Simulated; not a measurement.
# La2Co2AlC, PBE: a self-consistent calculation at fixed positions

Program: an electronic-structure code (development build), plane waves with its own PAW datasets. The cell is strained, with displaced atoms. It was generated, and needn't be a real material.

## Input

Lengths are in Å, energies in eV and positions fractional. Keys for the starting density, mixing and convergence are left out.

```yaml
crystal:
  lattice:
    - [-2.116137, 2.94902, 4.450897]
    - [4.142651, -0.014871, -0.031244]
    - [2.0944, 3.041999, -4.523454]
  atoms:
    - { symbol: La, position: [0.170708, 0.695134, 0.798126] }
    - { symbol: La, position: [0.792765, 0.296322, 0.180793] }
    - { symbol: Co, position: [0.322788, 0.047742, 0.279933] }
    - { symbol: Co, position: [0.723859, 0.016002, 0.724357] }
    - { symbol: Al, position: [0.487416, 0.483712, 0.494168] }
    - { symbol: C, position: [0.979344, 0.989264, 0.985003] }
kpoints:
  mp_grid: { grid: [4, 5, 4], shift: [0.0, 0.0, 0.5] }
magnetization:
  spin_polarized: false
scf:
  occupations: { method: fermi_dirac }
  lower_state_search: "off"
hamiltonian:
  pseudopotentials: { kind: paw }
  xc: pbe
basis:
  ecutwfc: 420
```

## Result

- Free energy: -23542.1157 eV per cell, -3923.6860 eV per atom (its zero depends on the PAW datasets)
- Energy extrapolated to zero smearing: -23542.0501 eV per cell
- Valence electrons: 63
- k-points at the start of the run: 40
- Spin: not polarised

Electrons near each atom are the smooth valence density's integral over a sphere (radii in Å: La 1.40, Co 1.39, Al 1.40, C 1.06). The spheres may overlap, only waves up to 11 Å⁻¹ are summed, and the values aren't ionic charges.

| Atom | Electrons |
|---|---|
| La 1 | 8.31 |
| La 2 | 8.32 |
| Co 3 | 17.09 |
| Co 4 | 17.71 |
| Al 5 | 2.39 |
| C 6 | 4.28 |

Long-wave Fourier components of the smooth valence density, as its integral over the cell times exp(-iG·r), in electrons:

| h k l | d, Å | Re | Im |
|---|---|---|---|
| 0 0 1 | 5.033 | 1.64 | 0.66 |
| 1 0 0 | 4.921 | -2.19 | 2.26 |
| 1 0 -1 | 4.470 | 24.0 | -4.21 |
| 1 -1 -1 | 3.780 | 25.0 | 1.76 |
| 0 1 0 | 3.737 | 25.5 | -5.60 |
| 1 -1 0 | 3.419 | -11.9 | -1.02 |
| 0 1 1 | 3.395 | -13.4 | 1.22 |
| 1 0 1 | 2.995 | -11.3 | 5.69 |
| 1 -1 -2 | 2.739 | 3.87 | -0.78 |
| 0 1 -1 | 2.717 | 5.86 | 0.09 |
| 2 -1 -1 | 2.714 | -1.14 | 1.45 |
| 1 0 -2 | 2.694 | -4.99 | 0.10 |
| 1 1 0 | 2.670 | -1.67 | 4.34 |
| 2 0 -1 | 2.643 | -13.6 | 2.20 |

This state isn't known to be the ground state.
